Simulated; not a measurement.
# BiAgCs2Br6, revPBE0: a self-consistent calculation at fixed positions

Program: an electronic-structure code (development build), plane waves with its own PAW datasets. The cell matches entry 4131244 of the Crystallography Open Database, at 1.040 times its volume per atom.

## Input

Lengths are in Å, energies in eV and positions fractional. Keys for the starting density, mixing and convergence are left out.

```yaml
crystal:
  lattice:
    - [0.0, 5.689736, 5.689736]
    - [5.689736, 0.0, 5.689736]
    - [5.689736, 5.689736, 0.0]
  atoms:
    - { symbol: Bi, position: [0.0, 0.0, 0.0] }
    - { symbol: Ag, position: [0.5, 0.5, 0.5] }
    - { symbol: Cs, position: [0.25, 0.25, 0.25] }
    - { symbol: Cs, position: [0.75, 0.75, 0.75] }
    - { symbol: Br, position: [0.25055, 0.74945, 0.25055] }
    - { symbol: Br, position: [0.25055, 0.74945, 0.74945] }
    - { symbol: Br, position: [0.74945, 0.25055, 0.74945] }
    - { symbol: Br, position: [0.74945, 0.25055, 0.25055] }
    - { symbol: Br, position: [0.25055, 0.25055, 0.74945] }
    - { symbol: Br, position: [0.74945, 0.74945, 0.25055] }
kpoints:
  mp_grid: { grid: [2, 2, 2], shift: [0, 0, 0] }
magnetization:
  spin_polarized: false
scf:
  occupations: { method: fermi_dirac }
hamiltonian:
  pseudopotentials: { kind: paw }
  xc: revpbe0
basis:
  ecutwfc: 420
```

## Result

The hybrid ran on the mesh above. Its free energy and density were then corrected to a 3×3×3 mesh, by adding the change that a revPBE run showed between the two meshes.

- Free energy: -48104.6737 eV per cell, -4810.4674 eV per atom (its zero depends on the PAW datasets)
- Valence electrons: 94
- k-points at the start of the run: 3
- Spin: not polarised

Electrons near each atom are the smooth valence density's integral over a sphere (radii in Å: Bi 1.40, Ag 1.40, Cs 1.40, Br 1.40). The spheres may overlap, only waves up to 11 Å⁻¹ are summed, and the values aren't ionic charges.

| Atom | Electrons |
|---|---|
| Bi 1 | 12.53 |
| Ag 2 | 17.87 |
| Cs 3 | 6.68 |
| Cs 4 | 6.68 |
| Br 5 | 6.11 |
| Br 6 | 6.11 |
| Br 7 | 6.11 |
| Br 8 | 6.11 |
| Br 9 | 6.11 |
| Br 10 | 6.11 |

Long-wave Fourier components of the smooth valence density, as its integral over the cell times exp(-iG·r), in electrons:

| h k l | d, Å | Re | Im |
|---|---|---|---|
| 0 0 1 | 6.570 | -4.74 | 0.00 |
| 0 1 0 | 6.570 | -4.74 | 0.00 |
| 1 0 0 | 6.570 | -4.74 | 0.00 |
| 1 1 1 | 6.570 | -4.74 | 0.00 |
| 0 1 1 | 5.690 | 27.1 | 0.00 |
| 1 0 1 | 5.690 | 27.1 | 0.00 |
| 1 1 0 | 5.690 | 27.1 | 0.00 |
| 0 1 -1 | 4.023 | 25.4 | 0.00 |
| 1 0 -1 | 4.023 | 25.4 | 0.00 |
| 1 1 2 | 4.023 | 25.4 | 0.00 |
| 1 2 1 | 4.023 | 25.4 | 0.00 |
| 1 -1 0 | 4.023 | 25.4 | 0.00 |
| 2 1 1 | 4.023 | 25.4 | 0.00 |
| 1 1 -1 | 3.431 | -4.93 | 0.00 |

This state isn't known to be the ground state.
